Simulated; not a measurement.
# Al2W2O8, a composed functional: a self-consistent calculation at fixed positions

Program: an electronic-structure code (development build), plane waves with its own PAW datasets. The cell is strained, with displaced atoms. It was generated, and needn't be a real material.

## Input

Lengths are in Å, energies in eV and positions fractional. Keys for the starting density, mixing and convergence are left out.

```yaml
crystal:
  lattice:
    - [4.535963, 2.950763, -0.081617]
    - [4.483458, -2.867298, -0.06767]
    - [0.255148, 0.012762, -4.657658]
  atoms:
    - { symbol: Al, position: [0.253109, 0.26881, 0.494604] }
    - { symbol: Al, position: [0.744489, 0.74039, 0.488651] }
    - { symbol: W, position: [0.767301, 0.239629, 0.993136] }
    - { symbol: W, position: [0.226921, 0.777549, 0.990914] }
    - { symbol: O, position: [0.409407, 0.884271, 0.707869] }
    - { symbol: O, position: [0.085701, 0.604451, 0.289374] }
    - { symbol: O, position: [0.617857, 0.096918, 0.297201] }
    - { symbol: O, position: [0.919563, 0.3883, 0.697385] }
    - { symbol: O, position: [0.104053, 0.114303, 0.218195] }
    - { symbol: O, position: [0.885128, 0.891883, 0.802869] }
    - { symbol: O, position: [0.397222, 0.405871, 0.793685] }
    - { symbol: O, position: [0.604584, 0.592385, 0.180016] }
kpoints:
  mp_grid: { grid: [4, 4, 4], shift: [0.0, 0.5, 0.0] }
magnetization:
  spin_polarized: false
scf:
  occupations: { method: fermi_dirac, width: 0.0325 }
  lower_state_search: "off"
hamiltonian:
  pseudopotentials: { kind: paw }
  xc: { exchange: r2scan, correlation: pbe }
basis:
  ecutwfc: 500
```

## Result

- Free energy: -26431.5099 eV per cell, -2202.6258 eV per atom (its zero depends on the PAW datasets)
- Energy extrapolated to zero smearing: -26431.5099 eV per cell
- Valence electrons: 82
- k-points at the start of the run: 32
- Spin: not polarised

Electrons near each atom are the smooth valence density's integral over a sphere (radii in Å: Al 1.40, W 1.40, O 0.95). The spheres may overlap, only waves up to 11 Å⁻¹ are summed, and the values aren't ionic charges.

| Atom | Electrons |
|---|---|
| Al 1 | 3.35 |
| Al 2 | 3.30 |
| W 3 | 13.45 |
| W 4 | 13.40 |
| O 5 | 5.94 |
| O 6 | 5.94 |
| O 7 | 5.92 |
| O 8 | 5.95 |
| O 9 | 5.86 |
| O 10 | 5.89 |
| O 11 | 5.83 |
| O 12 | 5.86 |

Long-wave Fourier components of the smooth valence density, as its integral over the cell times exp(-iG·r), in electrons:

| h k l | d, Å | Re | Im |
|---|---|---|---|
| 1 0 0 | 4.926 | 3.20 | 0.96 |
| 0 1 0 | 4.846 | 1.50 | -0.05 |
| 0 0 1 | 4.653 | 18.1 | 0.89 |
| 1 1 0 | 4.498 | 16.3 | -0.55 |
| 1 0 1 | 3.457 | 1.87 | -0.48 |
| 0 1 1 | 3.416 | 0.31 | 0.72 |
| 1 1 1 | 3.356 | 20.2 | 0.14 |
| 1 0 -1 | 3.313 | 0.30 | 1.53 |
| 0 1 -1 | 3.299 | 2.20 | 1.09 |
| 1 1 -1 | 3.125 | 18.9 | -1.10 |
| 1 -1 0 | 2.909 | -12.5 | 1.10 |
| 2 1 0 | 2.685 | -1.63 | 0.08 |
| 1 2 0 | 2.646 | 0.41 | -0.07 |
| 1 -1 1 | 2.471 | -3.49 | -1.55 |

This state isn't known to be the ground state.
